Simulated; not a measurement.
# K2PtBr6, a composed functional: a self-consistent calculation at fixed positions

Program: an electronic-structure code (development build), plane waves with its own PAW datasets. The cell is a known structure type with other elements put in, then strained and with its atoms displaced. It was generated, and needn't be a real material.

## Input

Lengths are in Å, energies in eV and positions fractional. Keys for the starting density, mixing and convergence are left out.

```yaml
crystal:
  lattice:
    - [0.025192, 4.981167, 4.964349]
    - [5.009942, -0.024653, 5.014194]
    - [4.983293, 5.004363, 0.001996]
  atoms:
    - { symbol: K, position: [0.248647, 0.248456, 0.243401] }
    - { symbol: K, position: [0.742414, 0.7511, 0.740199] }
    - { symbol: Pt, position: [0.006951, 0.000537, 0.992663] }
    - { symbol: Br, position: [0.749756, 0.258233, 0.23594] }
    - { symbol: Br, position: [0.243508, 0.757265, 0.249357] }
    - { symbol: Br, position: [0.246334, 0.764913, 0.754517] }
    - { symbol: Br, position: [0.767612, 0.240206, 0.759504] }
    - { symbol: Br, position: [0.230203, 0.251982, 0.768063] }
    - { symbol: Br, position: [0.748161, 0.78379, 0.227126] }
kpoints:
  mp_grid: { grid: [3, 3, 3], shift: [0.5, 0.5, 0.5] }
magnetization:
  spin_polarized: false
scf:
  occupations: { method: fermi_dirac }
  lower_state_search: "off"
hamiltonian:
  pseudopotentials: { kind: paw }
  xc: { exchange: r2scan, correlation: pbesol }
basis:
  ecutwfc: 500
```

## Result

- Free energy: -32446.7484 eV per cell, -3605.1943 eV per atom (its zero depends on the PAW datasets)
- Energy extrapolated to zero smearing: -32446.7483 eV per cell
- Valence electrons: 78
- k-points at the start of the run: 14
- Spin: not polarised

Electrons near each atom are the smooth valence density's integral over a sphere (radii in Å: K 1.40, Pt 1.40, Br 1.40). The spheres may overlap, only waves up to 11 Å⁻¹ are summed, and the values aren't ionic charges.

| Atom | Electrons |
|---|---|
| K 1 | 7.81 |
| K 2 | 7.81 |
| Pt 3 | 17.28 |
| Br 4 | 6.16 |
| Br 5 | 6.17 |
| Br 6 | 6.24 |
| Br 7 | 6.24 |
| Br 8 | 6.24 |
| Br 9 | 6.24 |

Long-wave Fourier components of the smooth valence density, as its integral over the cell times exp(-iG·r), in electrons:

| h k l | d, Å | Re | Im |
|---|---|---|---|
| 0 1 0 | 5.804 | 17.5 | -0.21 |
| 1 1 1 | 5.766 | 17.4 | -0.10 |
| 0 0 1 | 5.762 | 17.6 | 0.69 |
| 1 0 0 | 5.727 | 16.6 | -0.65 |
| 1 0 1 | 5.005 | 10.9 | 0.84 |
| 1 1 0 | 4.988 | 10.9 | -1.54 |
| 0 1 1 | 4.984 | 10.8 | -0.86 |
| 0 1 -1 | 3.550 | 16.3 | -1.27 |
| 1 2 1 | 3.544 | 16.2 | 2.39 |
| 1 -1 0 | 3.532 | 16.0 | 0.78 |
| 1 1 2 | 3.531 | 16.0 | 2.60 |
| 2 1 1 | 3.516 | 16.0 | 0.94 |
| 1 0 -1 | 3.507 | 16.1 | -1.67 |
| 1 -1 1 | 3.027 | 10.4 | 0.30 |

This state isn't known to be the ground state.
